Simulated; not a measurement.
# Ge2Th2O8, r2SCAN: a self-consistent calculation at fixed positions

Program: an electronic-structure code (development build), plane waves with its own PAW datasets. The cell is strained, with displaced atoms. It was generated, and needn't be a real material.

## Input

Lengths are in Å, energies in eV and positions fractional. Keys for the starting density, mixing and convergence are left out.

```yaml
crystal:
  lattice:
    - [-3.685066, 3.629197, 3.255158]
    - [3.754344, -3.513297, 3.203609]
    - [3.688862, 3.517093, -3.12701]
  atoms:
    - { symbol: Ge, position: [0.497163, 0.496616, 0.997262] }
    - { symbol: Ge, position: [0.253212, 0.750956, 0.510095] }
    - { symbol: Th, position: [0.993146, 0.996242, 0.001228] }
    - { symbol: Th, position: [0.749221, 0.24819, 0.496039] }
    - { symbol: O, position: [0.500604, 0.322633, 0.176671] }
    - { symbol: O, position: [0.070454, 0.385326, 0.321113] }
    - { symbol: O, position: [0.143243, 0.321482, 0.820906] }
    - { symbol: O, position: [0.068183, 0.752663, 0.682357] }
    - { symbol: O, position: [0.254709, 0.931972, 0.317395] }
    - { symbol: O, position: [0.684679, 0.501196, 0.820251] }
    - { symbol: O, position: [0.605587, 0.929833, 0.678063] }
    - { symbol: O, position: [0.677121, 0.854056, 0.171984] }
kpoints:
  mp_grid: { grid: [4, 4, 4], shift: [0.5, 0.0, 0.0] }
magnetization:
  spin_polarized: false
scf:
  occupations: { method: fermi_dirac }
  lower_state_search: "off"
hamiltonian:
  pseudopotentials: { kind: paw }
  xc: r2scan
basis:
  ecutwfc: 500
```

## Result

- Free energy: -39658.5635 eV per cell, -3304.8803 eV per atom (its zero depends on the PAW datasets)
- Energy extrapolated to zero smearing: -39658.5635 eV per cell
- Valence electrons: 100
- k-points at the start of the run: 32
- Spin: not polarised

Electrons near each atom are the smooth valence density's integral over a sphere (radii in Å: Ge 1.40, Th 1.40, O 0.95). The spheres may overlap, only waves up to 11 Å⁻¹ are summed, and the values aren't ionic charges.

| Atom | Electrons |
|---|---|
| Ge 1 | 15.23 |
| Ge 2 | 14.90 |
| Th 3 | 8.53 |
| Th 4 | 8.51 |
| O 5 | 5.90 |
| O 6 | 5.77 |
| O 7 | 5.84 |
| O 8 | 5.80 |
| O 9 | 5.83 |
| O 10 | 5.80 |
| O 11 | 5.86 |
| O 12 | 5.81 |

Long-wave Fourier components of the smooth valence density, as its integral over the cell times exp(-iG·r), in electrons:

| h k l | d, Å | Re | Im |
|---|---|---|---|
| 0 0 1 | 5.154 | 0.50 | 0.82 |
| 1 -1 0 | 5.152 | 0.21 | 0.19 |
| 0 1 0 | 4.928 | -5.09 | 5.13 |
| 1 0 0 | 4.877 | -5.71 | -5.17 |
| 1 0 -1 | 4.826 | -5.80 | 5.47 |
| 0 1 -1 | 4.706 | -4.48 | -4.83 |
| 1 -1 -1 | 3.721 | 39.1 | 0.33 |
| 1 -1 1 | 3.571 | 38.4 | -0.76 |
| 1 1 -1 | 3.227 | 0.43 | 0.52 |
| 0 1 1 | 2.982 | -14.5 | -13.4 |
| 1 -2 0 | 2.940 | -13.9 | 13.5 |
| 2 -1 -1 | 2.935 | -14.2 | -13.4 |
| 1 0 1 | 2.931 | -12.7 | 13.5 |
| 2 -1 0 | 2.908 | -12.4 | 13.3 |

This state isn't known to be the ground state.
